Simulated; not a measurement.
# Tl4S4, a composed functional: a self-consistent calculation at fixed positions

Program: an electronic-structure code (development build), plane waves with its own PAW datasets. The cell is a known structure type with other elements put in, at an estimated volume, with no exact symmetry. It was generated, and needn't be a real material.

## Input

Lengths are in Å, energies in eV and positions fractional. Keys for the starting density, mixing and convergence are left out.

```yaml
crystal:
  lattice:
    - [2.07738912, 3.69874693, 0.06001231]
    - [-1.89058525, 3.59089563, 0.0536064]
    - [0.02284189, 0.23391982, 14.47939322]
  atoms:
    - { symbol: Tl, position: [0.339622, 0.335609, 0.10222] }
    - { symbol: Tl, position: [0.680803, 0.66171, 0.594186] }
    - { symbol: Tl, position: [0.313077, 0.375023, 0.399395] }
    - { symbol: Tl, position: [0.661187, 0.669724, 0.892202] }
    - { symbol: S, position: [0.96171, 0.056646, 0.996701] }
    - { symbol: S, position: [0.00629, 0.006717, 0.507391] }
    - { symbol: S, position: [0.654004, 0.681339, 0.25472] }
    - { symbol: S, position: [0.314011, 0.333968, 0.751144] }
kpoints:
  mp_grid: { grid: [5, 5, 2], shift: [0.5, 0.0, 0.0] }
magnetization:
  spin_polarized: false
scf:
  occupations: { method: fermi_dirac }
  lower_state_search: "off"
hamiltonian:
  pseudopotentials: { kind: paw }
  xc: { exchange: b88, correlation: pbe }
basis:
  ecutwfc: 420
```

## Result

- Free energy: -49569.7209 eV per cell, -6196.2151 eV per atom (its zero depends on the PAW datasets)
- Energy extrapolated to zero smearing: -49569.6683 eV per cell
- Valence electrons: 76
- k-points at the start of the run: 26
- Spin: not polarised

Electrons near each atom are the smooth valence density's integral over a sphere (radii in Å: Tl 1.40, S 1.32). The spheres may overlap, only waves up to 11 Å⁻¹ are summed, and the values aren't ionic charges.

| Atom | Electrons |
|---|---|
| Tl 1 | 11.18 |
| Tl 2 | 11.24 |
| Tl 3 | 11.19 |
| Tl 4 | 11.18 |
| S 5 | 5.28 |
| S 6 | 5.33 |
| S 7 | 5.01 |
| S 8 | 5.01 |

Long-wave Fourier components of the smooth valence density, as its integral over the cell times exp(-iG·r), in electrons:

| h k l | d, Å | Re | Im |
|---|---|---|---|
| 0 0 1 | 14.474 | -0.83 | 0.32 |
| 0 0 2 | 7.237 | 13.1 | 0.63 |
| 0 0 3 | 4.825 | -2.30 | 0.76 |
| 1 1 0 | 3.640 | -12.3 | 0.01 |
| 0 0 4 | 3.619 | -13.1 | -2.87 |
| 1 0 0 | 3.561 | -11.7 | 0.21 |
| 1 1 1 | 3.556 | 11.6 | -1.16 |
| 1 1 -1 | 3.504 | -11.1 | 0.83 |
| 1 0 1 | 3.472 | -12.4 | 1.23 |
| 1 0 -1 | 3.444 | 9.42 | -0.02 |
| 0 1 0 | 3.407 | -14.1 | 0.11 |
| 0 1 1 | 3.326 | -7.98 | -1.17 |
| 0 1 -1 | 3.306 | 11.0 | -3.04 |
| 1 1 2 | 3.294 | 5.67 | 0.33 |

This state isn't known to be the ground state.
